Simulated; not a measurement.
# Ta2Te6Fe2Mn, LDA: a self-consistent calculation at fixed positions

Program: an electronic-structure code (development build), plane waves with its own PAW datasets. The cell is a crystal's, with a point defect. It was generated, and needn't be a real material.

## Input

Lengths are in Å, energies in eV and positions fractional. Keys for the starting density, mixing and convergence are left out.

```yaml
crystal:
  lattice:
    - [7.41072, 0.186837, -0.068916]
    - [0.091438, 3.566626, 0.01365]
    - [-3.360141, -0.047057, 9.227959]
  atoms:
    - { symbol: Ta, position: [0.319075, 0.410004, 0.30904] }
    - { symbol: Ta, position: [0.674843, 0.860625, 0.70166] }
    - { symbol: Te, position: [0.934222, 0.381874, 0.17874] }
    - { symbol: Te, position: [0.065144, 0.891878, 0.821576] }
    - { symbol: Te, position: [0.457959, 0.898991, 0.158662] }
    - { symbol: Te, position: [0.541757, 0.304193, 0.85378] }
    - { symbol: Te, position: [0.712232, 0.407097, 0.495768] }
    - { symbol: Te, position: [0.297097, 0.8609, 0.517273] }
    - { symbol: Fe, position: [0.092106, 0.880606, 0.080863] }
    - { symbol: Fe, position: [0.885158, 0.375458, 0.908297] }
    - { symbol: Mn, position: [0.146795, 0.333658, 0.657859] }
kpoints:
  mp_grid: { grid: [3, 5, 2], shift: [0.0, 0.5, 0.0] }
magnetization:
  spin_polarized: false
scf:
  occupations: { method: fermi_dirac }
  lower_state_search: "off"
hamiltonian:
  pseudopotentials: { kind: paw }
  xc: lda
basis:
  ecutwfc: 420
```

## Result

- Free energy: -73008.3346 eV per cell, -6637.1213 eV per atom (its zero depends on the PAW datasets)
- Energy extrapolated to zero smearing: -73008.0850 eV per cell
- Valence electrons: 169
- k-points at the start of the run: 16
- Spin: not polarised

Electrons near each atom are the smooth valence density's integral over a sphere (radii in Å: Ta 1.40, Te 1.40, Fe 1.40, Mn 1.40). The spheres may overlap, only waves up to 11 Å⁻¹ are summed, and the values aren't ionic charges.

| Atom | Electrons |
|---|---|
| Ta 1 | 11.33 |
| Ta 2 | 11.42 |
| Te 3 | 14.31 |
| Te 4 | 14.43 |
| Te 5 | 14.24 |
| Te 6 | 14.33 |
| Te 7 | 14.26 |
| Te 8 | 14.38 |
| Fe 9 | 16.07 |
| Fe 10 | 16.15 |
| Mn 11 | 14.41 |

Long-wave Fourier components of the smooth valence density, as its integral over the cell times exp(-iG·r), in electrons:

| h k l | d, Å | Re | Im |
|---|---|---|---|
| 0 0 1 | 9.196 | 10.9 | 13.7 |
| 1 0 0 | 6.933 | 13.3 | -9.25 |
| 1 0 -1 | 6.801 | 34.9 | 0.98 |
| 1 0 1 | 4.787 | 8.80 | 13.4 |
| 1 0 -2 | 4.658 | 16.0 | 11.7 |
| 0 0 2 | 4.598 | -6.39 | -11.1 |
| 2 0 -1 | 3.700 | 15.6 | 9.92 |
| 0 1 0 | 3.563 | -3.65 | -10.4 |
| 2 0 0 | 3.467 | 8.41 | -9.14 |
| 2 0 -2 | 3.400 | -6.15 | 3.08 |
| 0 1 1 | 3.332 | 16.4 | 2.04 |
| 1 0 2 | 3.331 | -13.0 | -2.90 |
| 0 1 -1 | 3.313 | 1.54 | -1.80 |
| 1 0 -3 | 3.258 | 11.5 | -9.11 |

This state isn't known to be the ground state.
